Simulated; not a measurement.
# Yb2, r2SCAN: a self-consistent calculation at fixed positions

Program: an electronic-structure code (development build), plane waves with its own PAW datasets. The system is an isolated atom, molecule or cluster in a periodic box.

## Input

Lengths are in Å, energies in eV and positions fractional. Keys for the starting density, mixing and convergence are left out.

```yaml
crystal:
  lattice:
    - [11.292113, 0.0, 0.0]
    - [0.0, 11.932724, 0.0]
    - [0.0, 0.0, 11.237869]
  atoms:
    - { symbol: Yb, position: [0.782974, 0.81553, 0.457009] }
    - { symbol: Yb, position: [0.668828, 0.056183, 0.52096] }
kpoints:
  mp_grid: { grid: [1, 1, 1], shift: [0.0, 0.0, 0.0] }
magnetization:
  spin_polarized: false
scf:
  occupations: { method: fermi_dirac, width: 0.0257 }
  lower_state_search: standard
hamiltonian:
  pseudopotentials: { kind: paw }
  xc: r2scan
basis:
  ecutwfc: 500
```

## Result

- Free energy: -27607.2527 eV per cell, -13803.6264 eV per atom (its zero depends on the PAW datasets)
- Energy extrapolated to zero smearing: -27607.2527 eV per cell
- Valence electrons: 48
- k-points at the start of the run: 1
- Spin: not polarised

Electrons near each atom are the smooth valence density's integral over a sphere (radii in Å: Yb 1.40). The spheres may overlap, only waves up to 11 Å⁻¹ are summed, and the values aren't ionic charges.

| Atom | Electrons |
|---|---|
| Yb 1 | 21.98 |
| Yb 2 | 21.98 |

Long-wave Fourier components of the smooth valence density, as its integral over the cell times exp(-iG·r), in electrons:

| h k l | d, Å | Re | Im |
|---|---|---|---|
| 0 1 0 | 11.933 | 31.0 | 13.2 |
| 1 0 0 | 11.292 | -6.53 | 42.8 |
| 0 0 1 | 11.238 | -45.2 | -3.13 |
| 1 1 0 | 8.202 | -21.8 | 35.1 |
| 1 -1 0 | 8.202 | 4.88 | 19.0 |
| 0 1 1 | 8.181 | -22.9 | -11.7 |
| 0 1 -1 | 8.181 | -35.9 | -12.5 |
| 1 0 1 | 7.965 | 9.64 | -43.0 |
| 1 0 -1 | 7.965 | 3.10 | -37.6 |
| 1 1 1 | 6.625 | 20.9 | -29.1 |
| 1 1 -1 | 6.625 | 19.8 | -37.6 |
| 1 -1 1 | 6.625 | -4.80 | -26.0 |
| 1 -1 -1 | 6.625 | -3.43 | -10.3 |
| 0 2 0 | 5.966 | 1.69 | 1.76 |

This state isn't known to be the ground state.
